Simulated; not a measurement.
# F6AgGe, a composed functional: a self-consistent calculation at fixed positions

Program: an electronic-structure code (development build), plane waves with its own PAW datasets. The cell is a known structure type with other elements put in, at an estimated volume. It was generated, and needn't be a real material.

## Input

Lengths are in Å, energies in eV and positions fractional. Keys for the starting density, mixing and convergence are left out.

```yaml
crystal:
  lattice:
    - [5.144716, 0.0, 0.0]
    - [-2.500239, 4.55167, 0.0]
    - [0.068026, -2.71447, 4.860847]
  atoms:
    - { symbol: F, position: [0.2508, 0.8537, 0.7367] }
    - { symbol: F, position: [0.7492, 0.1463, 0.2633] }
    - { symbol: F, position: [0.5758, 0.4399, 0.7232] }
    - { symbol: F, position: [0.4242, 0.5601, 0.2768] }
    - { symbol: F, position: [0.8644, 0.1243, 0.7376] }
    - { symbol: F, position: [0.1356, 0.8757, 0.2624] }
    - { symbol: Ag, position: [0.0, 0.0, 0.0] }
    - { symbol: Ge, position: [0.5, 0.0, 0.5] }
kpoints:
  mp_grid: { grid: [4, 5, 4], shift: [0.0, 0.5, 0.0] }
magnetization:
  spin_polarized: false
scf:
  occupations: { method: fermi_dirac }
  lower_state_search: "off"
hamiltonian:
  pseudopotentials: { kind: paw }
  xc: { exchange: { b88: 0.86, slater: 0.14 }, correlation: lda }
basis:
  ecutwfc: 420
```

## Result

- Free energy: -16848.2784 eV per cell, -2106.0348 eV per atom (its zero depends on the PAW datasets)
- Energy extrapolated to zero smearing: -16848.2145 eV per cell
- Valence electrons: 75
- k-points at the start of the run: 42
- Spin: not polarised

Electrons near each atom are the smooth valence density's integral over a sphere (radii in Å: F 0.96, Ag 1.40, Ge 1.40). The spheres may overlap, only waves up to 11 Å⁻¹ are summed, and the values aren't ionic charges.

| Atom | Electrons |
|---|---|
| F 1 | 6.69 |
| F 2 | 6.69 |
| F 3 | 6.68 |
| F 4 | 6.68 |
| F 5 | 6.69 |
| F 6 | 6.69 |
| Ag 7 | 17.98 |
| Ge 8 | 13.51 |

Long-wave Fourier components of the smooth valence density, as its integral over the cell times exp(-iG·r), in electrons:

| h k l | d, Å | Re | Im |
|---|---|---|---|
| 0 0 1 | 4.861 | 0.12 | 0.00 |
| 1 0 0 | 4.368 | 1.18 | 0.00 |
| 1 -1 0 | 4.269 | 1.65 | 0.00 |
| 0 1 -1 | 4.258 | 1.33 | 0.00 |
| 0 1 0 | 3.974 | 29.8 | 0.00 |
| 1 -1 1 | 3.776 | 28.4 | 0.00 |
| 1 0 -1 | 3.744 | 28.2 | 0.00 |
| 1 0 1 | 2.909 | 20.3 | 0.00 |
| 1 -1 -1 | 2.837 | 17.0 | 0.00 |
| 0 1 -2 | 2.756 | 17.4 | 0.00 |
| 1 1 -1 | 2.626 | 10.6 | 0.00 |
| 1 -2 1 | 2.593 | 3.23 | 0.00 |
| 2 -1 0 | 2.571 | 3.66 | 0.00 |
| 0 1 1 | 2.531 | 5.61 | 0.00 |

This state isn't known to be the ground state.
